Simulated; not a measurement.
# Ga2B2O6, a composed functional: a self-consistent calculation at fixed positions

Program: an electronic-structure code (development build), plane waves with its own PAW datasets. The cell is strained, with displaced atoms. It was generated, and needn't be a real material.

## Input

Lengths are in Å, energies in eV and positions fractional. Keys for the starting density, mixing and convergence are left out.

```yaml
crystal:
  lattice:
    - [2.373145, 4.096599, -0.004935]
    - [-2.370976, 4.095347, -0.000928]
    - [-0.00487, -2.734152, 4.89464]
  atoms:
    - { symbol: Ga, position: [0.97226, 0.009121, 0.008328] }
    - { symbol: Ga, position: [0.502011, 0.495446, 0.505288] }
    - { symbol: B, position: [0.259505, 0.243705, 0.746989] }
    - { symbol: B, position: [0.782455, 0.710421, 0.239214] }
    - { symbol: O, position: [0.580139, 0.228449, 0.741978] }
    - { symbol: O, position: [0.961865, 0.546219, 0.735755] }
    - { symbol: O, position: [0.262452, 0.945203, 0.761382] }
    - { symbol: O, position: [0.430324, 0.755115, 0.266141] }
    - { symbol: O, position: [0.05393, 0.475672, 0.258916] }
    - { symbol: O, position: [0.751318, 0.056746, 0.253652] }
kpoints:
  mp_grid: { grid: [5, 5, 4], shift: [0.5, 0.0, 0.5] }
magnetization:
  spin_polarized: false
scf:
  occupations: { method: cold, width: 0.2532 }
  lower_state_search: "off"
hamiltonian:
  pseudopotentials: { kind: paw }
  xc: { exchange: b88, correlation: pbe }
basis:
  ecutwfc: 420
```

## Result

- Free energy: -11313.9728 eV per cell, -1131.3973 eV per atom (its zero depends on the PAW datasets)
- Energy extrapolated to zero smearing: -11313.9728 eV per cell
- Valence electrons: 68
- k-points at the start of the run: 50
- Spin: not polarised

Electrons near each atom are the smooth valence density's integral over a sphere (radii in Å: Ga 1.40, B 1.15, O 0.95). The spheres may overlap, only waves up to 11 Å⁻¹ are summed, and the values aren't ionic charges.

| Atom | Electrons |
|---|---|
| Ga 1 | 12.39 |
| Ga 2 | 12.48 |
| B 3 | 4.40 |
| B 4 | 4.83 |
| O 5 | 5.82 |
| O 6 | 5.84 |
| O 7 | 5.81 |
| O 8 | 5.71 |
| O 9 | 6.05 |
| O 10 | 5.79 |

Long-wave Fourier components of the smooth valence density, as its integral over the cell times exp(-iG·r), in electrons:

| h k l | d, Å | Re | Im |
|---|---|---|---|
| 0 0 1 | 4.893 | -1.28 | -0.21 |
| 0 1 0 | 3.954 | 0.19 | -0.18 |
| 1 0 0 | 3.952 | 0.40 | 1.68 |
| 1 1 -1 | 3.947 | -0.58 | 1.67 |
| 1 0 -1 | 3.587 | 13.6 | 2.61 |
| 0 1 -1 | 3.581 | 13.1 | -0.62 |
| 1 1 0 | 3.575 | 13.4 | 2.32 |
| 0 1 1 | 2.737 | 23.2 | -0.19 |
| 1 1 -2 | 2.735 | 19.7 | 0.74 |
| 1 0 1 | 2.733 | 21.0 | -0.07 |
| 0 0 2 | 2.446 | -8.53 | -0.65 |
| 1 0 -2 | 2.391 | -1.97 | 2.50 |
| 0 1 -2 | 2.387 | 0.79 | -1.60 |
| 1 1 1 | 2.385 | 1.01 | -0.02 |

This state isn't known to be the ground state.
